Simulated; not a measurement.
# Cd2Be2O6, PBE0: a self-consistent calculation at fixed positions

Program: an electronic-structure code (development build), plane waves with its own PAW datasets. The cell is a known structure type with other elements put in, at an estimated volume. It was generated, and needn't be a real material.

## Input

Lengths are in Å, energies in eV and positions fractional. Keys for the starting density, mixing and convergence are left out.

```yaml
crystal:
  lattice:
    - [2.287548, -1.686529, -4.202813]
    - [0.0, 2.842049, -4.202813]
    - [3.338759, 1.686529, 4.202813]
  atoms:
    - { symbol: Cd, position: [0.342, 0.342, 0.026] }
    - { symbol: Cd, position: [0.658, 0.658, 0.974] }
    - { symbol: Be, position: [0.156, 0.156, 0.468] }
    - { symbol: Be, position: [0.844, 0.844, 0.532] }
    - { symbol: O, position: [0.54, 0.97, 0.77] }
    - { symbol: O, position: [0.26, 0.54, 0.77] }
    - { symbol: O, position: [0.97, 0.26, 0.77] }
    - { symbol: O, position: [0.46, 0.03, 0.23] }
    - { symbol: O, position: [0.74, 0.46, 0.23] }
    - { symbol: O, position: [0.03, 0.74, 0.23] }
kpoints:
  mp_grid: { grid: [3, 3, 2], shift: [0, 0, 0] }
magnetization:
  spin_polarized: false
scf:
  occupations: { method: fermi_dirac }
hamiltonian:
  pseudopotentials: { kind: paw }
  xc: pbe0
basis:
  ecutwfc: 420
```

## Result

The hybrid ran on the mesh above. Its free energy and density were then corrected to a 4×4×4 mesh, by adding the change that a PBE run showed between the two meshes.

- Free energy: -20088.4546 eV per cell, -2008.8455 eV per atom (its zero depends on the PAW datasets)
- Valence electrons: 80
- k-points at the start of the run: 10
- Spin: not polarised

Electrons near each atom are the smooth valence density's integral over a sphere (radii in Å: Cd 1.40, Be 1.31, O 0.95). The spheres may overlap, only waves up to 11 Å⁻¹ are summed, and the values aren't ionic charges.

| Atom | Electrons |
|---|---|
| Cd 1 | 20.02 |
| Cd 2 | 20.02 |
| Be 3 | 1.51 |
| Be 4 | 1.51 |
| O 5 | 5.68 |
| O 6 | 5.68 |
| O 7 | 5.68 |
| O 8 | 5.68 |
| O 9 | 5.68 |
| O 10 | 5.68 |

Long-wave Fourier components of the smooth valence density, as its integral over the cell times exp(-iG·r), in electrons:

| h k l | d, Å | Re | Im |
|---|---|---|---|
| 0 0 1 | 4.804 | 35.0 | 0.00 |
| 1 0 0 | 4.203 | -16.9 | 0.00 |
| 0 1 0 | 4.203 | -16.9 | 0.00 |
| 1 1 -1 | 4.203 | -16.9 | 0.00 |
| 1 0 -1 | 3.751 | -18.3 | 0.00 |
| 0 1 -1 | 3.751 | -18.3 | 0.00 |
| 1 1 0 | 3.751 | -18.3 | 0.00 |
| 0 1 1 | 2.786 | -12.7 | 0.00 |
| 1 0 1 | 2.786 | -12.7 | 0.00 |
| 1 1 -2 | 2.786 | -12.7 | 0.00 |
| 1 2 -1 | 2.537 | 13.4 | 0.00 |
| 1 -1 0 | 2.537 | 13.4 | 0.00 |
| 2 1 -1 | 2.537 | 13.4 | 0.00 |
| 1 0 -2 | 2.410 | -6.07 | 0.00 |

This state isn't known to be the ground state.
